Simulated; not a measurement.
# NbO5Ba2NTb, r2SCAN: a self-consistent calculation at fixed positions

Program: an electronic-structure code (development build), plane waves with its own PAW datasets. The cell is a crystal's, with a point defect. It was generated, and needn't be a real material.

## Input

Lengths are in Å, energies in eV and positions fractional. Keys for the starting density, mixing and convergence are left out.

```yaml
crystal:
  lattice:
    - [0.098616, 6.279472, -0.024205]
    - [5.888534, 0.098616, 0.111404]
    - [2.914626, 3.206197, -4.092792]
  atoms:
    - { symbol: Nb, position: [0.516738, 0.499283, 0.987603] }
    - { symbol: O, position: [0.275339, 0.246327, 0.013776] }
    - { symbol: O, position: [0.238003, 0.70169, 0.999934] }
    - { symbol: O, position: [0.71923, 0.781041, 0.977615] }
    - { symbol: O, position: [0.746528, 0.291088, 0.001794] }
    - { symbol: Ba, position: [0.74562, 0.232481, 0.509849] }
    - { symbol: Ba, position: [0.257751, 0.756067, 0.496441] }
    - { symbol: O, position: [0.287152, 0.278109, 0.443995] }
    - { symbol: "N", position: [0.722094, 0.708459, 0.542364] }
    - { symbol: Tb, position: [0.995487, 0.998207, 0.998781] }
kpoints:
  mp_grid: { grid: [4, 4, 4], shift: [0.0, 0.0, 0.5] }
magnetization:
  spin_polarized: false
scf:
  occupations: { method: methfessel_paxton, width: 0.014 }
hamiltonian:
  pseudopotentials: { kind: paw }
  xc: r2scan
basis:
  ecutwfc: 500
```

## Result

- Free energy: -29685.3324 eV per cell, -2968.5332 eV per atom (its zero depends on the PAW datasets)
- Energy extrapolated to zero smearing: -29685.3324 eV per cell
- Valence electrons: 87
- k-points at the start of the run: 32
- Spin: not polarised

Electrons near each atom are the smooth valence density's integral over a sphere (radii in Å: Nb 1.40, O 0.95, Ba 1.40, N 1.02, Tb 1.40). The spheres may overlap, only waves up to 11 Å⁻¹ are summed, and the values aren't ionic charges.

| Atom | Electrons |
|---|---|
| Nb 1 | 12.42 |
| O 2 | 5.70 |
| O 3 | 5.69 |
| O 4 | 5.72 |
| O 5 | 5.79 |
| Ba 6 | 7.37 |
| Ba 7 | 7.36 |
| O 8 | 5.76 |
| N 9 | 4.95 |
| Tb 10 | 16.93 |

Long-wave Fourier components of the smooth valence density, as its integral over the cell times exp(-iG·r), in electrons:

| h k l | d, Å | Re | Im |
|---|---|---|---|
| 1 0 1 | 5.021 | 1.58 | 1.61 |
| 1 0 0 | 4.978 | 1.35 | 0.51 |
| 0 1 0 | 4.882 | 2.46 | -1.06 |
| 0 1 1 | 4.709 | 1.01 | 0.38 |
| 1 1 1 | 4.364 | 21.3 | 1.97 |
| 1 -1 0 | 4.224 | 21.5 | -0.10 |
| 0 0 1 | 4.134 | 24.0 | 0.54 |
| 2 0 1 | 3.138 | 16.7 | -2.07 |
| 1 1 0 | 3.035 | 17.4 | 1.54 |
| 1 -1 1 | 3.005 | 16.8 | 0.42 |
| 1 1 2 | 2.969 | 16.8 | 0.59 |
| 0 2 1 | 2.942 | 15.7 | 3.13 |
| 1 -1 -1 | 2.906 | 16.6 | 0.26 |
| 2 1 1 | 2.667 | 8.72 | 0.76 |

This state isn't known to be the ground state.
